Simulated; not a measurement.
# Sn2Y2Ni6Sb2Mn2, PBE: a self-consistent calculation at fixed positions

Program: an electronic-structure code (development build), plane waves with its own PAW datasets. The cell is a stack of two films. It was generated, and needn't be a real material.

## Input

Lengths are in Å, energies in eV and positions fractional. Keys for the starting density, mixing and convergence are left out.

```yaml
crystal:
  lattice:
    - [4.42061, 0.017897, -0.02169]
    - [2.194806, -3.840112, 0.004079]
    - [-0.074398, -0.05911, 15.092898]
  atoms:
    - { symbol: Sn, position: [0.107034, 0.886026, 0.16051] }
    - { symbol: Sn, position: [0.441333, 0.191874, 0.441018] }
    - { symbol: "Y", position: [0.380684, 0.200671, 0.045541] }
    - { symbol: "Y", position: [0.791461, 0.491583, 0.322338] }
    - { symbol: Ni, position: [0.409692, 0.188389, 0.233649] }
    - { symbol: Ni, position: [0.801874, 0.464404, 0.508226] }
    - { symbol: Ni, position: [0.806339, 0.540586, 0.102825] }
    - { symbol: Ni, position: [0.120785, 0.864955, 0.375429] }
    - { symbol: Ni, position: [0.575019, 0.241365, 0.653037] }
    - { symbol: Ni, position: [0.860183, 0.594995, 0.867146] }
    - { symbol: Sb, position: [0.231856, 0.836903, 0.612718] }
    - { symbol: Sb, position: [0.528935, 0.233953, 0.838553] }
    - { symbol: Mn, position: [0.966606, 0.482791, 0.710757] }
    - { symbol: Mn, position: [0.150645, 0.890227, 0.917805] }
kpoints:
  mp_grid: { grid: [5, 5, 2], shift: [0.5, 0.0, 0.5] }
magnetization:
  spin_polarized: false
scf:
  occupations: { method: fermi_dirac }
  lower_state_search: "off"
hamiltonian:
  pseudopotentials: { kind: paw }
  xc: pbe
basis:
  ecutwfc: 420
```

## Result

- Free energy: -75548.2831 eV per cell, -5396.3059 eV per atom (its zero depends on the PAW datasets)
- Energy extrapolated to zero smearing: -75547.9300 eV per cell
- Valence electrons: 218
- k-points at the start of the run: 25
- Spin: not polarised

Electrons near each atom are the smooth valence density's integral over a sphere (radii in Å: Sn 1.40, Y 1.40, Ni 1.38, Sb 1.40, Mn 1.40). The spheres may overlap, only waves up to 11 Å⁻¹ are summed, and the values aren't ionic charges.

| Atom | Electrons |
|---|---|
| Sn 1 | 12.42 |
| Sn 2 | 12.36 |
| Y 3 | 9.12 |
| Y 4 | 9.08 |
| Ni 5 | 17.55 |
| Ni 6 | 17.47 |
| Ni 7 | 17.70 |
| Ni 8 | 17.62 |
| Ni 9 | 17.70 |
| Ni 10 | 17.77 |
| Sb 11 | 13.13 |
| Sb 12 | 13.22 |
| Mn 13 | 14.29 |
| Mn 14 | 14.31 |

Long-wave Fourier components of the smooth valence density, as its integral over the cell times exp(-iG·r), in electrons:

| h k l | d, Å | Re | Im |
|---|---|---|---|
| 0 0 1 | 15.092 | -6.65 | 2.24 |
| 0 0 2 | 7.546 | -5.59 | 0.04 |
| 0 0 3 | 5.031 | -12.2 | 3.93 |
| 0 1 0 | 3.849 | -15.1 | -13.5 |
| 1 0 0 | 3.847 | 9.19 | 4.86 |
| 1 1 0 | 3.820 | -9.16 | -3.93 |
| 0 0 4 | 3.773 | -44.9 | 15.3 |
| 1 0 -1 | 3.739 | 24.3 | -1.13 |
| 0 1 1 | 3.736 | 3.57 | -5.97 |
| 0 1 -1 | 3.723 | -2.68 | 29.2 |
| 1 0 1 | 3.716 | -7.71 | 1.72 |
| 1 1 -1 | 3.707 | -10.1 | 1.12 |
| 1 1 1 | 3.699 | -26.2 | 0.70 |
| 1 0 -2 | 3.444 | -0.10 | -5.56 |

This state isn't known to be the ground state.
